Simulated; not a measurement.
# Pb4Pt4, PBEsol: a self-consistent calculation at fixed positions

Program: an electronic-structure code (development build), plane waves with its own PAW datasets. The cell is a known structure type with other elements put in, then strained and with its atoms displaced. It was generated, and needn't be a real material.

## Input

Lengths are in Å, energies in eV and positions fractional. Keys for the starting density, mixing and convergence are left out.

```yaml
crystal:
  lattice:
    - [6.463654, -0.06272, 0.032199]
    - [-0.03776, 3.84494, -0.003098]
    - [0.034855, -0.005571, 6.96921]
  atoms:
    - { symbol: Pb, position: [0.189305, 0.268688, 0.566107] }
    - { symbol: Pb, position: [0.325582, 0.761776, 0.070418] }
    - { symbol: Pb, position: [0.707481, 0.22831, 0.925762] }
    - { symbol: Pb, position: [0.802578, 0.736245, 0.430495] }
    - { symbol: Pt, position: [0.012377, 0.233679, 0.190783] }
    - { symbol: Pt, position: [0.49957, 0.766716, 0.677606] }
    - { symbol: Pt, position: [0.513196, 0.258379, 0.303796] }
    - { symbol: Pt, position: [0.999119, 0.737071, 0.806177] }
kpoints:
  mp_grid: { grid: [3, 5, 3], shift: [0.0, 0.0, 0.0] }
magnetization:
  spin_polarized: false
scf:
  occupations: { method: fermi_dirac }
  lower_state_search: "off"
hamiltonian:
  pseudopotentials: { kind: paw }
  xc: pbesol
basis:
  ecutwfc: 420
```

## Result

- Free energy: -96555.4507 eV per cell, -12069.4313 eV per atom (its zero depends on the PAW datasets)
- Energy extrapolated to zero smearing: -96555.4100 eV per cell
- Valence electrons: 128
- k-points at the start of the run: 23
- Spin: not polarised

Electrons near each atom are the smooth valence density's integral over a sphere (radii in Å: Pb 1.40, Pt 1.40). The spheres may overlap, only waves up to 11 Å⁻¹ are summed, and the values aren't ionic charges.

| Atom | Electrons |
|---|---|
| Pb 1 | 12.13 |
| Pb 2 | 12.11 |
| Pb 3 | 12.14 |
| Pb 4 | 12.18 |
| Pt 5 | 16.91 |
| Pt 6 | 16.94 |
| Pt 7 | 16.96 |
| Pt 8 | 16.94 |

Long-wave Fourier components of the smooth valence density, as its integral over the cell times exp(-iG·r), in electrons:

| h k l | d, Å | Re | Im |
|---|---|---|---|
| 0 0 1 | 6.969 | -1.30 | -0.60 |
| 1 0 0 | 6.463 | -0.28 | 1.24 |
| 1 0 1 | 4.762 | 7.65 | 1.45 |
| 1 0 -1 | 4.715 | 8.39 | -1.92 |
| 0 1 0 | 3.844 | 1.02 | 0.06 |
| 0 0 2 | 3.485 | -13.8 | -1.89 |
| 0 1 -1 | 3.368 | 33.0 | -1.12 |
| 0 1 1 | 3.364 | -27.3 | -1.47 |
| 1 -1 0 | 3.333 | -1.38 | 2.51 |
| 1 1 0 | 3.276 | -1.67 | -1.29 |
| 2 0 0 | 3.231 | 22.4 | -1.71 |
| 1 0 2 | 3.080 | -24.3 | 2.27 |
| 1 0 -2 | 3.054 | 21.9 | -2.61 |
| 1 -1 1 | 3.014 | -24.9 | -3.76 |

This state isn't known to be the ground state.
